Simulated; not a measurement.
# Rb2Al2F8, r2SCAN: a self-consistent calculation at fixed positions

Program: an electronic-structure code (development build), plane waves with its own PAW datasets. The cell is strained, with displaced atoms. It was generated, and needn't be a real material.

## Input

Lengths are in Å, energies in eV and positions fractional. Keys for the starting density, mixing and convergence are left out.

```yaml
crystal:
  lattice:
    - [5.041899, -0.005639, -0.022457]
    - [-0.005639, 5.108995, -0.016219]
    - [-0.027532, -0.019884, 6.091659]
  atoms:
    - { symbol: Rb, position: [0.992713, 0.476506, 0.514824] }
    - { symbol: Rb, position: [0.496703, 0.011542, 0.495291] }
    - { symbol: Al, position: [0.032314, 0.01727, 0.989467] }
    - { symbol: Al, position: [0.517532, 0.488949, 0.003795] }
    - { symbol: F, position: [0.22879, 0.735187, 0.995182] }
    - { symbol: F, position: [0.254496, 0.224762, 0.987636] }
    - { symbol: F, position: [0.768233, 0.25171, 0.994342] }
    - { symbol: F, position: [0.726775, 0.768446, 0.017197] }
    - { symbol: F, position: [0.993686, 0.004435, 0.258223] }
    - { symbol: F, position: [0.488761, 0.499446, 0.740793] }
    - { symbol: F, position: [0.016296, 0.000278, 0.729097] }
    - { symbol: F, position: [0.526077, 0.51514, 0.258532] }
kpoints:
  mp_grid: { grid: [4, 4, 3], shift: [0.5, 0.5, 0.0] }
magnetization:
  spin_polarized: false
scf:
  occupations: { method: fermi_dirac }
  lower_state_search: "off"
hamiltonian:
  pseudopotentials: { kind: paw }
  xc: r2scan
basis:
  ecutwfc: 500
```

## Result

- Free energy: -14132.7353 eV per cell, -1177.7279 eV per atom (its zero depends on the PAW datasets)
- Energy extrapolated to zero smearing: -14132.7353 eV per cell
- Valence electrons: 80
- k-points at the start of the run: 24
- Spin: not polarised

Electrons near each atom are the smooth valence density's integral over a sphere (radii in Å: Rb 1.40, Al 1.40, F 0.96). The spheres may overlap, only waves up to 11 Å⁻¹ are summed, and the values aren't ionic charges.

| Atom | Electrons |
|---|---|
| Rb 1 | 7.47 |
| Rb 2 | 7.46 |
| Al 3 | 7.38 |
| Al 4 | 6.49 |
| F 5 | 6.87 |
| F 6 | 6.94 |
| F 7 | 6.89 |
| F 8 | 6.85 |
| F 9 | 6.86 |
| F 10 | 6.87 |
| F 11 | 6.89 |
| F 12 | 6.89 |

Long-wave Fourier components of the smooth valence density, as its integral over the cell times exp(-iG·r), in electrons:

| h k l | d, Å | Re | Im |
|---|---|---|---|
| 0 0 1 | 6.091 | 14.1 | 0.70 |
| 0 1 0 | 5.109 | 1.23 | -1.18 |
| 1 0 0 | 5.042 | 0.56 | 0.22 |
| 0 1 -1 | 3.927 | -1.15 | 1.82 |
| 0 1 1 | 3.902 | 2.21 | 0.42 |
| 1 0 -1 | 3.901 | -3.38 | -0.93 |
| 1 0 1 | 3.867 | 3.44 | 0.50 |
| 1 -1 0 | 3.593 | 15.1 | 0.44 |
| 1 1 0 | 3.584 | 15.1 | -3.04 |
| 1 1 -1 | 3.104 | 8.83 | -0.21 |
| 1 -1 -1 | 3.097 | 7.21 | 1.49 |
| 1 -1 1 | 3.092 | 7.89 | -0.20 |
| 1 1 1 | 3.075 | 6.50 | 0.54 |
| 0 0 2 | 3.046 | 9.17 | -1.01 |

This state isn't known to be the ground state.
